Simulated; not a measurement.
# YO6Ba2Zr, LDA with spin-orbit coupling: a self-consistent calculation at fixed positions

Program: an electronic-structure code (development build), plane waves with its own PAW datasets. The cell is a known structure type with other elements put in, then strained and with its atoms displaced. It was generated, and needn't be a real material.

## Input

Lengths are in Å, energies in eV and positions fractional. Keys for the starting density, mixing and convergence are left out.

```yaml
crystal:
  lattice:
    - [0.049742, 4.252254, 4.337753]
    - [4.256202, 0.004526, 4.382969]
    - [4.224965, 4.266233, 0.035763]
  atoms:
    - { symbol: "Y", position: [0.987099, 0.998597, 0.996595] }
    - { symbol: O, position: [0.726547, 0.262233, 0.272156] }
    - { symbol: O, position: [0.281968, 0.737046, 0.256889] }
    - { symbol: O, position: [0.256804, 0.739713, 0.736422] }
    - { symbol: O, position: [0.748383, 0.271302, 0.726947] }
    - { symbol: O, position: [0.269087, 0.257844, 0.736276] }
    - { symbol: O, position: [0.748675, 0.73971, 0.253103] }
    - { symbol: Ba, position: [0.230962, 0.273344, 0.24297] }
    - { symbol: Ba, position: [0.743436, 0.747251, 0.757407] }
    - { symbol: Zr, position: [0.487846, 0.509277, 0.505273] }
kpoints:
  mp_grid: { grid: [4, 4, 4], shift: [0.5, 0.5, 0.0] }
magnetization:
  noncollinear: true
  spin_orbit: true
scf:
  occupations: { method: fermi_dirac }
hamiltonian:
  pseudopotentials: { kind: paw_fr }
  xc: lda
basis:
  ecutwfc: 420
```

## Result

- Free energy: -22740.0026 eV per cell, -2274.0003 eV per atom (its zero depends on the PAW datasets)
- Energy extrapolated to zero smearing: -22739.8924 eV per cell
- Valence electrons: 79
- k-points at the start of the run: 32
- Spin: spinor wavefunctions, with every site's spin moment under 0.01 μB

Electrons near each atom are the smooth valence density's integral over a sphere (radii in Å: Y 1.40, O 0.95, Ba 1.40, Zr 1.40). The spheres may overlap, only waves up to 11 Å⁻¹ are summed, and the values aren't ionic charges.

| Atom | Electrons |
|---|---|
| Y 1 | 9.21 |
| O 2 | 5.63 |
| O 3 | 5.67 |
| O 4 | 5.70 |
| O 5 | 5.66 |
| O 6 | 5.62 |
| O 7 | 5.64 |
| Ba 8 | 7.33 |
| Ba 9 | 7.33 |
| Zr 10 | 10.99 |

Long-wave Fourier components of the smooth valence density, as its integral over the cell times exp(-iG·r), in electrons:

| h k l | d, Å | Re | Im |
|---|---|---|---|
| 1 1 1 | 4.966 | -3.67 | 1.10 |
| 0 1 0 | 4.958 | -4.48 | 0.68 |
| 0 0 1 | 4.911 | -3.12 | 0.42 |
| 1 0 0 | 4.889 | -3.25 | 0.11 |
| 1 1 0 | 4.342 | 14.8 | 0.33 |
| 1 0 1 | 4.257 | 15.0 | 0.70 |
| 0 1 1 | 4.215 | 15.0 | 1.27 |
| 1 2 1 | 3.053 | 9.39 | -1.10 |
| 0 1 -1 | 3.043 | 9.44 | 0.46 |
| 2 1 1 | 3.036 | 9.45 | 4.86 |
| 1 1 2 | 3.002 | 9.28 | 0.93 |
| 1 0 -1 | 2.996 | 9.13 | 0.30 |
| 1 -1 0 | 2.989 | 9.08 | 1.68 |
| 1 2 0 | 2.621 | 0.27 | 0.67 |

This state isn't known to be the ground state.
